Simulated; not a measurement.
# Tl4Yb4, PBE: a self-consistent calculation at fixed positions

Program: an electronic-structure code (development build), plane waves with its own PAW datasets. The cell is a known structure type with other elements put in, at an estimated volume. It was generated, and needn't be a real material.

## Input

Lengths are in Å, energies in eV and positions fractional. Keys for the starting density, mixing and convergence are left out.

```yaml
crystal:
  lattice:
    - [8.23156731, 0.0, 0.0]
    - [0.0, 5.06474571, 0.0]
    - [0.0, 0.0, 6.54078788]
  atoms:
    - { symbol: Tl, position: [0.041, 0.25, 0.603] }
    - { symbol: Tl, position: [0.459, 0.75, 0.103] }
    - { symbol: Tl, position: [0.541, 0.25, 0.897] }
    - { symbol: Tl, position: [0.959, 0.75, 0.397] }
    - { symbol: Yb, position: [0.167, 0.25, 0.147], spin: 1.0 }
    - { symbol: Yb, position: [0.333, 0.75, 0.647], spin: -1.0 }
    - { symbol: Yb, position: [0.667, 0.25, 0.353], spin: 1.0 }
    - { symbol: Yb, position: [0.833, 0.75, 0.853], spin: -1.0 }
kpoints:
  mp_grid: { grid: [3, 4, 3], shift: [0.5, 0.0, 0.0] }
magnetization:
  spin_polarized: true
scf:
  occupations: { method: fermi_dirac, width: 0.0119 }
hamiltonian:
  pseudopotentials: { kind: paw }
  xc: pbe
basis:
  ecutwfc: 420
```

## Result

- Free energy: -100957.8746 eV per cell, -12619.7343 eV per atom (its zero depends on the PAW datasets)
- Energy extrapolated to zero smearing: -100957.8719 eV per cell
- Valence electrons: 148
- k-points at the start of the run: 12
- Spin: collinear, with every site's spin moment under 0.01 μB

Electrons near each atom are the smooth valence density's integral over a sphere (radii in Å: Tl 1.40, Yb 1.40). The spheres may overlap, only waves up to 11 Å⁻¹ are summed, and the values aren't ionic charges.

| Atom | Electrons |
|---|---|
| Tl 1 | 11.38 |
| Tl 2 | 11.38 |
| Tl 3 | 11.38 |
| Tl 4 | 11.38 |
| Yb 5 | 21.93 |
| Yb 6 | 21.93 |
| Yb 7 | 21.93 |
| Yb 8 | 21.93 |

Long-wave Fourier components of the smooth valence density, as its integral over the cell times exp(-iG·r), in electrons:

| h k l | d, Å | Re | Im |
|---|---|---|---|
| 1 0 1 | 5.121 | -7.07 | 0.00 |
| 1 0 -1 | 5.121 | -7.07 | 0.00 |
| 2 0 0 | 4.116 | -6.81 | 0.00 |
| 0 1 1 | 4.005 | -38.6 | 0.00 |
| 0 1 -1 | 4.005 | 38.6 | 0.00 |
| 1 1 1 | 3.601 | -31.0 | 0.00 |
| 1 1 -1 | 3.601 | -31.0 | 0.00 |
| 1 -1 1 | 3.601 | 31.0 | 0.00 |
| 1 -1 -1 | 3.601 | 31.0 | 0.00 |
| 2 0 1 | 3.483 | -39.6 | 0.00 |
| 2 0 -1 | 3.483 | 39.6 | 0.00 |
| 0 0 2 | 3.270 | -10.7 | 0.00 |
| 2 1 0 | 3.194 | -73.3 | 0.00 |
| 2 -1 0 | 3.194 | 73.3 | 0.00 |

This state isn't known to be the ground state.
